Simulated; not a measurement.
# B3N6TaSr4, a composed functional: a self-consistent calculation at fixed positions

Program: an electronic-structure code (development build), plane waves with its own PAW datasets. The cell is a known structure type with other elements put in, then strained and with its atoms displaced. It was generated, and needn't be a real material.

## Input

Lengths are in Å, energies in eV and positions fractional. Keys for the starting density, mixing and convergence are left out.

```yaml
crystal:
  lattice:
    - [-3.767891, 3.7608, 3.769033]
    - [3.769168, -3.77291, 3.782419]
    - [3.79584, 3.800859, -3.781143]
  atoms:
    - { symbol: B, position: [0.996428, 0.49889, 0.497096] }
    - { symbol: B, position: [0.508367, 0.000619, 0.503263] }
    - { symbol: B, position: [0.499627, 0.504112, 0.00214] }
    - { symbol: "N", position: [0.998141, 0.31638, 0.319455] }
    - { symbol: "N", position: [0.32152, 0.005536, 0.313887] }
    - { symbol: "N", position: [0.001474, 0.687904, 0.681764] }
    - { symbol: "N", position: [0.68779, 0.001388, 0.689948] }
    - { symbol: "N", position: [0.309774, 0.321772, 0.989745] }
    - { symbol: "N", position: [0.686796, 0.681144, 0.99727] }
    - { symbol: Ta, position: [0.001252, 0.002306, 0.004333] }
    - { symbol: Sr, position: [0.503881, 0.506641, 0.496601] }
    - { symbol: Sr, position: [0.489924, 0.009899, 0.010303] }
    - { symbol: Sr, position: [0.000797, 0.991321, 0.492487] }
    - { symbol: Sr, position: [0.998271, 0.502597, 0.997206] }
kpoints:
  mp_grid: { grid: [4, 4, 4], shift: [0.0, 0.5, 0.0] }
magnetization:
  spin_polarized: false
scf:
  occupations: { method: fermi_dirac }
  lower_state_search: "off"
hamiltonian:
  pseudopotentials: { kind: paw }
  xc:
    exchange: { pbe: { weight: 1.0, kappa: 1.166, mu: 0.1754 } }
    correlation: pbesol
basis:
  ecutwfc: 420
```

## Result

- Free energy: -26773.4917 eV per cell, -1912.3923 eV per atom (its zero depends on the PAW datasets)
- Energy extrapolated to zero smearing: -26773.4316 eV per cell
- Valence electrons: 92
- k-points at the start of the run: 32
- Spin: not polarised

Electrons near each atom are the smooth valence density's integral over a sphere (radii in Å: B 1.15, N 1.02, Ta 1.40, Sr 1.40). The spheres may overlap, only waves up to 11 Å⁻¹ are summed, and the values aren't ionic charges.

| Atom | Electrons |
|---|---|
| B 1 | 4.13 |
| B 2 | 3.94 |
| B 3 | 4.16 |
| N 4 | 5.04 |
| N 5 | 4.98 |
| N 6 | 5.02 |
| N 7 | 5.02 |
| N 8 | 5.06 |
| N 9 | 5.02 |
| Ta 10 | 11.08 |
| Sr 11 | 8.13 |
| Sr 12 | 8.14 |
| Sr 13 | 8.13 |
| Sr 14 | 8.14 |

Long-wave Fourier components of the smooth valence density, as its integral over the cell times exp(-iG·r), in electrons:

| h k l | d, Å | Re | Im |
|---|---|---|---|
| 0 0 1 | 5.368 | 9.86 | -0.75 |
| 0 1 -1 | 5.352 | 9.69 | 0.00 |
| 0 1 0 | 5.345 | 9.64 | 0.16 |
| 1 0 -1 | 5.343 | 9.65 | -0.95 |
| 1 0 0 | 5.335 | 10.0 | -0.08 |
| 1 -1 0 | 5.328 | 9.88 | -1.09 |
| 1 -1 -1 | 3.782 | 0.72 | -0.46 |
| 1 -1 1 | 3.781 | 0.29 | -0.30 |
| 1 1 -1 | 3.776 | 0.64 | 0.06 |
| 0 1 -2 | 3.097 | -6.37 | 1.47 |
| 1 0 -2 | 3.096 | -4.66 | -0.75 |
| 0 1 1 | 3.094 | -5.17 | -1.30 |
| 1 1 -2 | 3.091 | -4.87 | -0.46 |
| 1 0 1 | 3.091 | -5.06 | -0.37 |

This state isn't known to be the ground state.
